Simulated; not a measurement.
# Pr2Rh2SiC, r2SCAN: a self-consistent calculation at fixed positions

Program: an electronic-structure code (development build), plane waves with its own PAW datasets. The cell is a known structure type with other elements put in, at an estimated volume. It was generated, and needn't be a real material.

## Input

Lengths are in Å, energies in eV and positions fractional. Keys for the starting density, mixing and convergence are left out.

```yaml
crystal:
  lattice:
    - [-2.022725, 3.085759, 4.542503]
    - [4.04545, 0.0, 0.0]
    - [2.022725, 3.085759, -4.542503]
  atoms:
    - { symbol: Pr, position: [0.30991, 0.80991, 0.69009] }
    - { symbol: Pr, position: [0.69009, 0.19009, 0.30991] }
    - { symbol: Rh, position: [0.7956, 0.5, 0.7956] }
    - { symbol: Rh, position: [0.2044, 0.5, 0.2044] }
    - { symbol: Si, position: [0.0, 0.0, 0.0] }
    - { symbol: C, position: [0.5, 0.5, 0.5] }
kpoints:
  mp_grid: { grid: [4, 5, 4], shift: [0.5, 0.5, 0.5] }
magnetization:
  spin_polarized: false
scf:
  occupations: { method: gaussian, width: 0.0407 }
hamiltonian:
  pseudopotentials: { kind: paw }
  xc: r2scan
basis:
  ecutwfc: 500
```

## Result

- Free energy: -27619.2986 eV per cell, -4603.2164 eV per atom (its zero depends on the PAW datasets)
- Energy extrapolated to zero smearing: -27619.2863 eV per cell
- Valence electrons: 68
- k-points at the start of the run: 26
- Spin: not polarised

Electrons near each atom are the smooth valence density's integral over a sphere (radii in Å: Pr 1.40, Rh 1.40, Si 1.40, C 1.06). The spheres may overlap, only waves up to 11 Å⁻¹ are summed, and the values aren't ionic charges.

| Atom | Electrons |
|---|---|
| Pr 1 | 10.42 |
| Pr 2 | 10.42 |
| Rh 3 | 16.94 |
| Rh 4 | 16.94 |
| Si 5 | 3.75 |
| C 6 | 4.17 |

Long-wave Fourier components of the smooth valence density, as its integral over the cell times exp(-iG·r), in electrons:

| h k l | d, Å | Re | Im |
|---|---|---|---|
| 0 0 1 | 5.105 | 0.52 | 0.00 |
| 1 0 0 | 5.105 | 0.52 | 0.00 |
| 1 0 -1 | 4.543 | 20.6 | 0.00 |
| 0 1 0 | 3.696 | -20.7 | 0.00 |
| 1 -1 -1 | 3.696 | -20.7 | 0.00 |
| 0 1 1 | 3.383 | -15.6 | 0.00 |
| 1 -1 0 | 3.383 | -15.6 | 0.00 |
| 1 0 1 | 3.086 | -3.23 | 0.00 |
| 1 0 -2 | 2.719 | 12.8 | 0.00 |
| 2 0 -1 | 2.719 | 12.8 | 0.00 |
| 0 1 -1 | 2.713 | 4.34 | 0.00 |
| 1 1 0 | 2.713 | 4.34 | 0.00 |
| 1 -1 -2 | 2.713 | 4.34 | 0.00 |
| 2 -1 -1 | 2.713 | 4.34 | 0.00 |

This state isn't known to be the ground state.
